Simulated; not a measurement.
# Ti2C3Er2, a composed functional: a self-consistent calculation at fixed positions

Program: an electronic-structure code (development build), plane waves with its own PAW datasets. The cell is a known structure type with other elements put in, then strained and with its atoms displaced. It was generated, and needn't be a real material.

## Input

Lengths are in Å, energies in eV and positions fractional. Keys for the starting density, mixing and convergence are left out.

```yaml
crystal:
  lattice:
    - [-0.000347, 3.349435, 0.003345]
    - [5.842347, -1.675324, -0.003992]
    - [2.070184, -0.005525, -5.314827]
  atoms:
    - { symbol: Ti, position: [0.172976, 0.309101, 0.656184] }
    - { symbol: Ti, position: [0.808009, 0.689652, 0.314453] }
    - { symbol: C, position: [0.988635, 0.994673, 0.995721] }
    - { symbol: Er, position: [0.385517, 0.769185, 0.824376] }
    - { symbol: Er, position: [0.589118, 0.223971, 0.175632] }
    - { symbol: C, position: [0.775571, 0.505461, 0.737683] }
    - { symbol: C, position: [0.238809, 0.490688, 0.266041] }
kpoints:
  mp_grid: { grid: [6, 4, 4], shift: [0.5, 0.0, 0.5] }
magnetization:
  spin_polarized: false
scf:
  occupations: { method: fermi_dirac }
  lower_state_search: "off"
hamiltonian:
  pseudopotentials: { kind: paw }
  xc: { exchange: { rpw86: 0.6, slater: 0.4 }, correlation: vwn5 }
basis:
  ecutwfc: 420
```

## Result

- Free energy: -29944.0556 eV per cell, -4277.7222 eV per atom (its zero depends on the PAW datasets)
- Energy extrapolated to zero smearing: -29943.5157 eV per cell
- Valence electrons: 80
- k-points at the start of the run: 48
- Spin: not polarised

Electrons near each atom are the smooth valence density's integral over a sphere (radii in Å: Ti 1.40, C 1.06, Er 1.40). The spheres may overlap, only waves up to 11 Å⁻¹ are summed, and the values aren't ionic charges.

| Atom | Electrons |
|---|---|
| Ti 1 | 11.28 |
| Ti 2 | 11.38 |
| C 3 | 3.79 |
| Er 4 | 20.19 |
| Er 5 | 20.17 |
| C 6 | 3.81 |
| C 7 | 3.92 |

Long-wave Fourier components of the smooth valence density, as its integral over the cell times exp(-iG·r), in electrons:

| h k l | d, Å | Re | Im |
|---|---|---|---|
| 0 1 0 | 5.443 | -5.62 | 0.13 |
| 0 0 1 | 5.314 | 10.5 | -0.77 |
| 0 1 1 | 4.765 | -7.19 | 1.41 |
| 0 1 -1 | 3.257 | 22.7 | 1.55 |
| 1 0 0 | 3.202 | -14.6 | -1.39 |
| 1 -1 0 | 3.201 | -8.23 | -0.52 |
| 0 2 1 | 2.885 | -20.6 | -0.99 |
| 1 -1 -1 | 2.884 | 10.8 | 0.63 |
| 1 0 1 | 2.879 | 10.9 | 2.22 |
| 0 1 2 | 2.827 | -25.5 | -1.91 |
| 0 2 0 | 2.721 | -29.2 | -0.94 |
| 0 0 2 | 2.657 | -25.1 | -1.09 |
| 1 0 -1 | 2.623 | -30.4 | -1.50 |
| 1 -1 1 | 2.619 | -31.3 | -3.50 |

This state isn't known to be the ground state.
